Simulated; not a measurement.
# Rb2Au2Te2, r2SCAN: a self-consistent calculation at fixed positions

Program: an electronic-structure code (development build), plane waves with its own PAW datasets. The cell is a known structure type with other elements put in, then strained and with its atoms displaced. It was generated, and needn't be a real material.

## Input

Lengths are in Å, energies in eV and positions fractional. Keys for the starting density, mixing and convergence are left out.

```yaml
crystal:
  lattice:
    - [6.211523, -0.009438, 0.050974]
    - [-0.008094, 5.314501, 0.053574]
    - [0.058861, 0.072129, 7.157342]
  atoms:
    - { symbol: Rb, position: [0.253838, 0.502154, 0.717145] }
    - { symbol: Rb, position: [0.745918, 0.498117, 0.283027] }
    - { symbol: Au, position: [0.003135, 9.6e-05, 0.000721] }
    - { symbol: Au, position: [0.495293, 0.002829, 0.997857] }
    - { symbol: Te, position: [0.252934, 0.994451, 0.288442] }
    - { symbol: Te, position: [0.745034, 0.996323, 0.706792] }
kpoints:
  mp_grid: { grid: [3, 4, 3], shift: [0.0, 0.0, 0.5] }
magnetization:
  spin_polarized: false
scf:
  occupations: { method: fermi_dirac }
  lower_state_search: "off"
hamiltonian:
  pseudopotentials: { kind: paw }
  xc: r2scan
basis:
  ecutwfc: 500
```

## Result

- Free energy: -46877.2856 eV per cell, -7812.8809 eV per atom (its zero depends on the PAW datasets)
- Energy extrapolated to zero smearing: -46877.2856 eV per cell
- Valence electrons: 88
- k-points at the start of the run: 19
- Spin: not polarised

Electrons near each atom are the smooth valence density's integral over a sphere (radii in Å: Rb 1.40, Au 1.40, Te 1.40). The spheres may overlap, only waves up to 11 Å⁻¹ are summed, and the values aren't ionic charges.

| Atom | Electrons |
|---|---|
| Rb 1 | 7.44 |
| Rb 2 | 7.44 |
| Au 3 | 17.88 |
| Au 4 | 17.95 |
| Te 5 | 14.21 |
| Te 6 | 14.18 |

Long-wave Fourier components of the smooth valence density, as the integral over the cell of the density times exp(-iG·r), in electrons:

| h k l | d, Å | Re | Im |
|---|---|---|---|
| 0 0 1 | 7.155 | 24.3 | 0.05 |
| 1 0 0 | 6.211 | -1.04 | -0.83 |
| 0 1 0 | 5.314 | 45.5 | 0.48 |
| 1 0 1 | 4.729 | -12.1 | -1.57 |
| 1 0 -1 | 4.653 | 12.5 | -0.71 |
| 0 1 1 | 4.308 | 26.0 | -0.40 |
| 0 1 -1 | 4.225 | 25.8 | -0.48 |
| 1 -1 0 | 4.044 | -0.56 | -0.94 |
| 1 1 0 | 4.031 | -0.01 | -0.48 |
| 0 0 2 | 3.578 | -1.37 | -0.32 |
| 1 1 1 | 3.552 | -30.4 | -1.70 |
| 1 -1 -1 | 3.528 | 30.4 | -1.41 |
| 1 -1 1 | 3.514 | -30.0 | -0.98 |
| 1 1 -1 | 3.474 | 29.9 | 0.24 |

This state isn't known to be the ground state.
